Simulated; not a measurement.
# PdH, PBE: a self-consistent calculation at fixed positions

Program: an electronic-structure code (development build), plane waves with its own PAW datasets. The cell is strained, with displaced atoms. It was generated, and needn't be a real material.

## Input

Lengths are in Å, energies in eV and positions fractional. Keys for the starting density, mixing and convergence are left out.

```yaml
crystal:
  lattice:
    - [0.007802, 2.070419, 1.970474]
    - [1.965597, 0.014663, 1.963612]
    - [1.999901, 2.097862, -0.019641]
  atoms:
    - { symbol: Pd, position: [0.054162, 0.96169, 0.990227] }
    - { symbol: H, position: [0.487915, 0.464288, 0.520585] }
kpoints:
  mp_grid: { grid: [8, 8, 8], shift: [0.0, 0.5, 0.5] }
magnetization:
  spin_polarized: false
scf:
  occupations: { method: fermi_dirac }
  lower_state_search: "off"
hamiltonian:
  pseudopotentials: { kind: paw }
  xc: pbe
basis:
  ecutwfc: 420
```

## Result

- Free energy: -6988.7629 eV per cell, -3494.3815 eV per atom (its zero depends on the PAW datasets)
- Energy extrapolated to zero smearing: -6988.7557 eV per cell
- Valence electrons: 19
- k-points at the start of the run: 256
- Spin: not polarised

Electrons near each atom are the smooth valence density's integral over a sphere (radii in Å: Pd 1.40, H 0.66). The spheres may overlap, only waves up to 11 Å⁻¹ are summed, and the values aren't ionic charges.

| Atom | Electrons |
|---|---|
| Pd 1 | 17.55 |
| H 2 | 0.64 |

Long-wave Fourier components of the smooth valence density, as the integral over the cell of the density times exp(-iG·r), in electrons:

| h k l | d, Å | Re | Im |
|---|---|---|---|
| 0 0 1 | 2.351 | 8.71 | 0.64 |
| 1 1 1 | 2.320 | 8.58 | -0.43 |
| 1 0 0 | 2.310 | 8.02 | -3.06 |
| 0 1 0 | 2.298 | 8.24 | 2.03 |
| 1 0 1 | 2.076 | 7.92 | -2.18 |
| 0 1 1 | 1.978 | 7.33 | 2.20 |
| 1 1 0 | 1.977 | 7.59 | -0.61 |
| 1 1 2 | 1.447 | 4.05 | 0.10 |
| 0 1 -1 | 1.436 | 3.89 | 0.75 |
| 2 1 1 | 1.427 | 3.63 | -1.32 |
| 1 -1 0 | 1.418 | 3.23 | -2.02 |
| 1 0 -1 | 1.408 | 3.46 | -1.35 |
| 1 2 1 | 1.389 | 3.53 | 0.76 |
| 1 0 2 | 1.252 | 2.23 | -0.49 |

This state isn't known to be the ground state.
